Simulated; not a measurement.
# F3K2CuBe, PBEsol +U: a self-consistent calculation at fixed positions

Program: an electronic-structure code (development build), plane waves with its own PAW datasets. The cell is a crystal's, with a point defect. It was generated, and needn't be a real material.

## Input

Lengths are in Å, energies in eV and positions fractional. Keys for the starting density, mixing and convergence are left out.

```yaml
crystal:
  lattice:
    - [-0.024174, 4.301371, -0.065549]
    - [4.22051, -0.024174, 0.096374]
    - [1.950249, 2.239206, -6.271622]
  atoms:
    - { symbol: F, position: [0.004917, 0.537689, 0.974475] }
    - { symbol: F, position: [0.528796, 0.983042, 0.976348] }
    - { symbol: K, position: [0.357202, 0.369374, 0.276936] }
    - { symbol: K, position: [0.624501, 0.602749, 0.714871] }
    - { symbol: Cu, position: [0.999819, 0.029362, 0.982609] }
    - { symbol: F, position: [0.180562, 0.175062, 0.669182] }
    - { symbol: Be, position: [0.836155, 0.827021, 0.293059] }
kpoints:
  mp_grid: { grid: [5, 5, 3], shift: [0.0, 0.5, 0.0] }
magnetization:
  spin_polarized: true
scf:
  occupations: { method: fermi_dirac }
hamiltonian:
  pseudopotentials: { kind: paw }
  xc: pbesol
  hubbard:
    projectors: all-electron-ortho-atomic
    sites: [{ species: Cu, l: d, u_eff: 6.74 }]
    double_counting: amf
basis:
  ecutwfc: 420
```

## Result

- Free energy: -12112.5272 eV per cell, -1730.3610 eV per atom (its zero depends on the PAW datasets)
- Energy extrapolated to zero smearing: -12112.5248 eV per cell
- Valence electrons: 60
- k-points at the start of the run: 38
- Spin: collinear, with every site's spin moment under 0.01 μB

Electrons near each atom are the smooth valence density's integral over a sphere (radii in Å: F 0.96, K 1.40, Cu 1.40, Be 1.31). The spheres may overlap, only waves up to 11 Å⁻¹ are summed, and the values aren't ionic charges.

| Atom | Electrons |
|---|---|
| F 1 | 6.67 |
| F 2 | 6.67 |
| K 3 | 7.89 |
| K 4 | 7.88 |
| Cu 5 | 18.76 |
| F 6 | 6.68 |
| Be 7 | 1.72 |

Eigenvalues of the Hubbard occupation matrices (spin up; spin down):

- Cu 5 3d: 0.89 0.98 0.98 0.99 1.00; 0.89 0.98 0.98 0.99 1.00

Long-wave Fourier components of the smooth valence density, as its integral over the cell times exp(-iG·r), in electrons:

| h k l | d, Å | Re | Im |
|---|---|---|---|
| 0 0 1 | 6.280 | 24.2 | 8.39 |
| 1 0 1 | 4.107 | 12.8 | 6.46 |
| 0 1 0 | 4.054 | 10.0 | -6.35 |
| 1 0 0 | 4.030 | 11.0 | -4.33 |
| 0 1 1 | 3.943 | 13.6 | 4.54 |
| 0 0 2 | 3.140 | 12.0 | 1.35 |
| 1 0 2 | 3.047 | 17.2 | 5.42 |
| 0 1 -1 | 3.042 | 16.5 | -1.34 |
| 1 -1 0 | 3.026 | 19.9 | 2.61 |
| 1 1 1 | 2.995 | 19.3 | 0.04 |
| 1 0 -1 | 2.954 | 17.1 | 0.12 |
| 0 1 2 | 2.905 | 17.2 | 3.53 |
| 1 -1 1 | 2.787 | -0.09 | 7.19 |
| 1 1 0 | 2.715 | 0.04 | -4.47 |

This state isn't known to be the ground state.
